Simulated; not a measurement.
# Se3AuO8, a composed functional: a self-consistent calculation at fixed positions

Program: an electronic-structure code (development build), plane waves with its own PAW datasets. The cell is a known structure type with other elements put in, then strained and with its atoms displaced. It was generated, and needn't be a real material.

## Input

Lengths are in Å, energies in eV and positions fractional. Keys for the starting density, mixing and convergence are left out.

```yaml
crystal:
  lattice:
    - [4.250617, 2.800505, 0.00048]
    - [4.251641, -2.802059, 0.001047]
    - [0.314248, 0.000691, -7.404404]
  atoms:
    - { symbol: Se, position: [0.004387, 0.017195, 0.508277] }
    - { symbol: Au, position: [0.01551, 0.015908, 0.002613] }
    - { symbol: Se, position: [0.343806, 0.386366, 0.78093] }
    - { symbol: Se, position: [0.629406, 0.677737, 0.211226] }
    - { symbol: O, position: [0.301503, 0.163115, 0.941066] }
    - { symbol: O, position: [0.750344, 0.79082, 0.029101] }
    - { symbol: O, position: [0.262521, 0.307943, 0.564485] }
    - { symbol: O, position: [0.721383, 0.698777, 0.419615] }
    - { symbol: O, position: [0.695535, 0.254947, 0.815319] }
    - { symbol: O, position: [0.742285, 0.330378, 0.19515] }
    - { symbol: O, position: [0.26765, 0.804876, 0.185917] }
    - { symbol: O, position: [0.21381, 0.739232, 0.800024] }
kpoints:
  mp_grid: { grid: [4, 4, 3], shift: [0.5, 0.5, 0.5] }
magnetization:
  spin_polarized: false
scf:
  occupations: { method: cold, width: 0.0115 }
  lower_state_search: "off"
hamiltonian:
  pseudopotentials: { kind: paw }
  xc:
    exchange: { pbe: { weight: 1.0, kappa: 1.219, mu: 0.1292 } }
    correlation: { pbe: { weight: 1.0, beta: 0.0442 } }
basis:
  ecutwfc: 420
```

## Result

- Free energy: -33785.6843 eV per cell, -2815.4737 eV per atom (its zero depends on the PAW datasets)
- Energy extrapolated to zero smearing: -33785.6841 eV per cell
- Valence electrons: 115
- k-points at the start of the run: 24
- Spin: not polarised

Electrons near each atom are the smooth valence density's integral over a sphere (radii in Å: Se 1.40, Au 1.40, O 0.95). The spheres may overlap, only waves up to 11 Å⁻¹ are summed, and the values aren't ionic charges.

| Atom | Electrons |
|---|---|
| Se 1 | 14.40 |
| Au 2 | 18.41 |
| Se 3 | 17.57 |
| Se 4 | 18.08 |
| O 5 | 5.81 |
| O 6 | 5.78 |
| O 7 | 5.52 |
| O 8 | 5.66 |
| O 9 | 5.74 |
| O 10 | 5.77 |
| O 11 | 5.80 |
| O 12 | 5.76 |

Long-wave Fourier components of the smooth valence density, as its integral over the cell times exp(-iG·r), in electrons:

| h k l | d, Å | Re | Im |
|---|---|---|---|
| 0 0 1 | 7.404 | 17.6 | 1.18 |
| 0 1 0 | 4.678 | 11.8 | 1.18 |
| 1 0 0 | 4.676 | 7.53 | -3.01 |
| 1 1 0 | 4.247 | 20.8 | -5.43 |
| 0 1 1 | 3.997 | 30.1 | -0.50 |
| 1 0 1 | 3.996 | 23.2 | 1.90 |
| 0 1 -1 | 3.914 | -20.0 | 4.13 |
| 1 0 -1 | 3.913 | -28.5 | -1.71 |
| 1 1 1 | 3.753 | -25.3 | 1.40 |
| 0 0 2 | 3.702 | 3.84 | -0.73 |
| 1 1 -1 | 3.619 | 35.1 | -4.50 |
| 1 0 2 | 2.936 | 36.0 | -1.20 |
| 0 1 2 | 2.936 | 40.4 | -5.24 |
| 0 1 -2 | 2.871 | 29.0 | -2.80 |

This state isn't known to be the ground state.
